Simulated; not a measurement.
# H2I4O2, revPBE: a self-consistent calculation at fixed positions

Program: an electronic-structure code (development build), plane waves with its own PAW datasets. The cell is a known structure type with other elements put in, then strained and with its atoms displaced. It was generated, and needn't be a real material.

## Input

Lengths are in Å, energies in eV and positions fractional. Keys for the starting density, mixing and convergence are left out.

```yaml
crystal:
  lattice:
    - [0.004617, 3.658168, 0.007935]
    - [7.2826, -1.819938, -0.016151]
    - [1.891947, -0.012431, -6.830912]
  atoms:
    - { symbol: H, position: [0.99914, 0.99258, 0.705766] }
    - { symbol: H, position: [0.982318, 0.003239, 0.288816] }
    - { symbol: I, position: [0.173893, 0.266979, 0.932886] }
    - { symbol: I, position: [0.871273, 0.751653, 0.07051] }
    - { symbol: I, position: [0.137327, 0.315325, 0.414466] }
    - { symbol: I, position: [0.819682, 0.697199, 0.579376] }
    - { symbol: O, position: [0.506133, 0.994709, 0.699792] }
    - { symbol: O, position: [0.511355, 0.995218, 0.285416] }
kpoints:
  mp_grid: { grid: [5, 3, 3], shift: [0.5, 0.5, 0.5] }
magnetization:
  spin_polarized: false
scf:
  occupations: { method: gaussian, width: 0.1583 }
  lower_state_search: "off"
hamiltonian:
  pseudopotentials: { kind: paw }
  xc: revpbe
basis:
  ecutwfc: 420
```

## Result

- Free energy: -31233.7578 eV per cell, -3904.2197 eV per atom (its zero depends on the PAW datasets)
- Energy extrapolated to zero smearing: -31233.6755 eV per cell
- Valence electrons: 82
- k-points at the start of the run: 23
- Spin: not polarised

Electrons near each atom are the smooth valence density's integral over a sphere (radii in Å: H 0.66, I 1.40, O 0.95). The spheres may overlap, only waves up to 11 Å⁻¹ are summed, and the values aren't ionic charges.

| Atom | Electrons |
|---|---|
| H 1 | 0.38 |
| H 2 | 0.39 |
| I 3 | 14.85 |
| I 4 | 14.84 |
| I 5 | 14.83 |
| I 6 | 14.82 |
| O 7 | 5.25 |
| O 8 | 5.25 |

Long-wave Fourier components of the smooth valence density, as its integral over the cell times exp(-iG·r), in electrons:

| h k l | d, Å | Re | Im |
|---|---|---|---|
| 0 1 0 | 7.017 | 0.76 | 0.88 |
| 0 0 1 | 6.828 | -2.26 | -0.95 |
| 0 1 1 | 5.721 | 3.10 | -0.90 |
| 0 1 -1 | 4.345 | 4.96 | -0.56 |
| 1 0 0 | 3.543 | 16.8 | 0.37 |
| 1 -1 0 | 3.537 | 22.4 | 1.74 |
| 0 2 1 | 3.530 | -2.11 | 1.12 |
| 0 2 0 | 3.509 | -28.1 | 4.56 |
| 0 1 2 | 3.457 | 21.1 | -2.38 |
| 0 0 2 | 3.414 | 16.7 | -0.62 |
| 1 -1 -1 | 3.237 | 3.46 | -4.82 |
| 1 0 1 | 3.230 | 2.04 | -5.76 |
| 1 0 -1 | 3.066 | 4.55 | -0.85 |
| 1 -1 1 | 3.052 | 9.35 | -1.38 |

This state isn't known to be the ground state.
